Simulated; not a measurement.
# RhCe2In8, PBE: a self-consistent calculation at fixed positions

Program: an electronic-structure code (development build), plane waves with its own PAW datasets. The cell is strained, with displaced atoms. It was generated, and needn't be a real material.

## Input

Lengths are in Å, energies in eV and positions fractional. Keys for the starting density, mixing and convergence are left out.

```yaml
crystal:
  lattice:
    - [4.49366, -0.001693, -0.015644]
    - [-0.001693, 4.541674, 0.038564]
    - [-0.041051, 0.101199, 11.93496]
  atoms:
    - { symbol: Rh, position: [0.008976, 0.976867, 0.00587] }
    - { symbol: Ce, position: [0.019859, 0.994067, 0.306013] }
    - { symbol: Ce, position: [0.992189, 0.98013, 0.690815] }
    - { symbol: In, position: [0.482358, 0.967832, 0.498037] }
    - { symbol: In, position: [0.005505, 0.495906, 0.509057] }
    - { symbol: In, position: [0.508352, 0.996425, 0.128809] }
    - { symbol: In, position: [0.010625, 0.492251, 0.121068] }
    - { symbol: In, position: [0.50359, 0.008085, 0.875236] }
    - { symbol: In, position: [0.98246, 0.516385, 0.882608] }
    - { symbol: In, position: [0.478578, 0.50005, 0.302685] }
    - { symbol: In, position: [0.455289, 0.4725, 0.688269] }
kpoints:
  mp_grid: { grid: [4, 4, 2], shift: [0.5, 0.5, 0.5] }
magnetization:
  spin_polarized: false
scf:
  occupations: { method: fermi_dirac }
  lower_state_search: "off"
hamiltonian:
  pseudopotentials: { kind: paw }
  xc: pbe
basis:
  ecutwfc: 420
```

## Result

- Free energy: -64340.4149 eV per cell, -5849.1286 eV per atom (its zero depends on the PAW datasets)
- Energy extrapolated to zero smearing: -64340.2049 eV per cell
- Valence electrons: 145
- k-points at the start of the run: 16
- Spin: not polarised

Electrons near each atom are the smooth valence density's integral over a sphere (radii in Å: Rh 1.40, Ce 1.40, In 1.40). The spheres may overlap, only waves up to 11 Å⁻¹ are summed, and the values aren't ionic charges.

| Atom | Electrons |
|---|---|
| Rh 1 | 16.48 |
| Ce 2 | 9.49 |
| Ce 3 | 9.49 |
| In 4 | 11.56 |
| In 5 | 11.57 |
| In 6 | 11.66 |
| In 7 | 11.67 |
| In 8 | 11.60 |
| In 9 | 11.63 |
| In 10 | 11.60 |
| In 11 | 11.60 |

Long-wave Fourier components of the smooth valence density, as its integral over the cell times exp(-iG·r), in electrons:

| h k l | d, Å | Re | Im |
|---|---|---|---|
| 0 0 1 | 11.934 | 10.5 | -0.82 |
| 0 0 2 | 5.967 | 7.73 | -3.35 |
| 0 1 0 | 4.541 | 9.08 | 3.55 |
| 1 0 0 | 4.494 | 9.55 | -5.73 |
| 0 1 1 | 4.268 | 15.1 | -0.24 |
| 0 1 -1 | 4.221 | 13.9 | 1.60 |
| 1 0 -1 | 4.215 | 16.4 | 2.47 |
| 1 0 1 | 4.196 | 14.6 | 3.66 |
| 0 0 3 | 3.978 | -2.39 | 2.46 |
| 0 1 2 | 3.643 | 13.2 | 4.61 |
| 1 0 -2 | 3.602 | 19.4 | 2.97 |
| 0 1 -2 | 3.584 | 15.8 | 2.85 |
| 1 0 2 | 3.578 | 16.2 | -0.76 |
| 1 -1 0 | 3.195 | -10.8 | -0.75 |

This state isn't known to be the ground state.
